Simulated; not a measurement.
# Zn10Eu2, PBE: a self-consistent calculation at fixed positions

Program: an electronic-structure code (development build), plane waves with its own PAW datasets. The cell is a known structure type with other elements put in, at an estimated volume. It was generated, and needn't be a real material.

## Input

Lengths are in Å, energies in eV and positions fractional. Keys for the starting density, mixing and convergence are left out.

```yaml
crystal:
  lattice:
    - [0.0, 9.42470333, 0.0]
    - [5.44135788, 0.0, 0.0]
    - [0.0, 0.0, 4.28443058]
  atoms:
    - { symbol: Zn, position: [0.0, 0.5, 0.5] }
    - { symbol: Zn, position: [0.5, 0.0, 0.5] }
    - { symbol: Zn, position: [0.25, 0.25, 0.5] }
    - { symbol: Zn, position: [0.75, 0.75, 0.5] }
    - { symbol: Zn, position: [0.25, 0.75, 0.5] }
    - { symbol: Zn, position: [0.75, 0.25, 0.5] }
    - { symbol: Eu, position: [0.0, 0.0, 0.0], spin: 7.0 }
    - { symbol: Eu, position: [0.5, 0.5, 0.0], spin: -7.0 }
    - { symbol: Zn, position: [0.33335, 0.99995, 0.0] }
    - { symbol: Zn, position: [0.83335, 0.49995, 0.0] }
    - { symbol: Zn, position: [0.16665, 0.49995, 0.0] }
    - { symbol: Zn, position: [0.66665, 0.99995, 0.0] }
kpoints:
  mp_grid: { grid: [2, 4, 4], shift: [0.0, 0.0, 0.0] }
magnetization:
  spin_polarized: true
scf:
  occupations: { method: cold, width: 0.1554 }
hamiltonian:
  pseudopotentials: { kind: paw }
  xc: pbe
basis:
  ecutwfc: 420
```

## Result

- Free energy: -50726.3326 eV per cell, -4227.1944 eV per atom (its zero depends on the PAW datasets)
- Energy extrapolated to zero smearing: -50726.3998 eV per cell
- Valence electrons: 154
- k-points at the start of the run: 18
- Spin: collinear
- Total spin moment of the cell: about 0.0 μB

Electrons near each atom are the smooth valence density's integral over a sphere (radii in Å: Zn 1.40, Eu 1.40). The spheres may overlap, only waves up to 11 Å⁻¹ are summed, and the values aren't ionic charges. The spin moments are the program's own, from other spheres that don't overlap.

| Atom | Electrons | Spin moment, μB |
|---|---|---|
| Zn 1 | 11.33 | 0.01 |
| Zn 2 | 11.33 | -0.01 |
| Zn 3 | 11.33 | 0.00 |
| Zn 4 | 11.33 | 0.00 |
| Zn 5 | 11.33 | 0.00 |
| Zn 6 | 11.33 | 0.00 |
| Eu 7 | 14.79 | 6.76 |
| Eu 8 | 14.79 | -6.76 |
| Zn 9 | 11.38 | 0.00 |
| Zn 10 | 11.38 | 0.00 |
| Zn 11 | 11.38 | 0.00 |
| Zn 12 | 11.38 | 0.00 |

Long-wave Fourier components of the smooth valence density, as its integral over the cell times exp(-iG·r), in electrons:

| h k l | d, Å | Re | Im |
|---|---|---|---|
| 1 1 0 | 4.712 | -14.7 | -0.01 |
| 1 -1 0 | 4.712 | -14.7 | 0.01 |
| 2 0 0 | 4.712 | -14.7 | 0.00 |
| 0 0 1 | 4.284 | 5.00 | 0.00 |
| 1 1 1 | 3.170 | 20.3 | -0.01 |
| 1 1 -1 | 3.170 | 20.3 | -0.01 |
| 1 -1 1 | 3.170 | 20.3 | 0.01 |
| 1 -1 -1 | 3.170 | 20.3 | 0.01 |
| 2 0 1 | 3.170 | 20.3 | 0.00 |
| 2 0 -1 | 3.170 | 20.3 | 0.00 |
| 0 2 0 | 2.721 | 33.5 | 0.02 |
| 3 1 0 | 2.721 | 33.5 | 0.01 |
| 3 -1 0 | 2.721 | 33.5 | -0.01 |
| 2 2 0 | 2.356 | 43.9 | -0.01 |

This state isn't known to be the ground state.
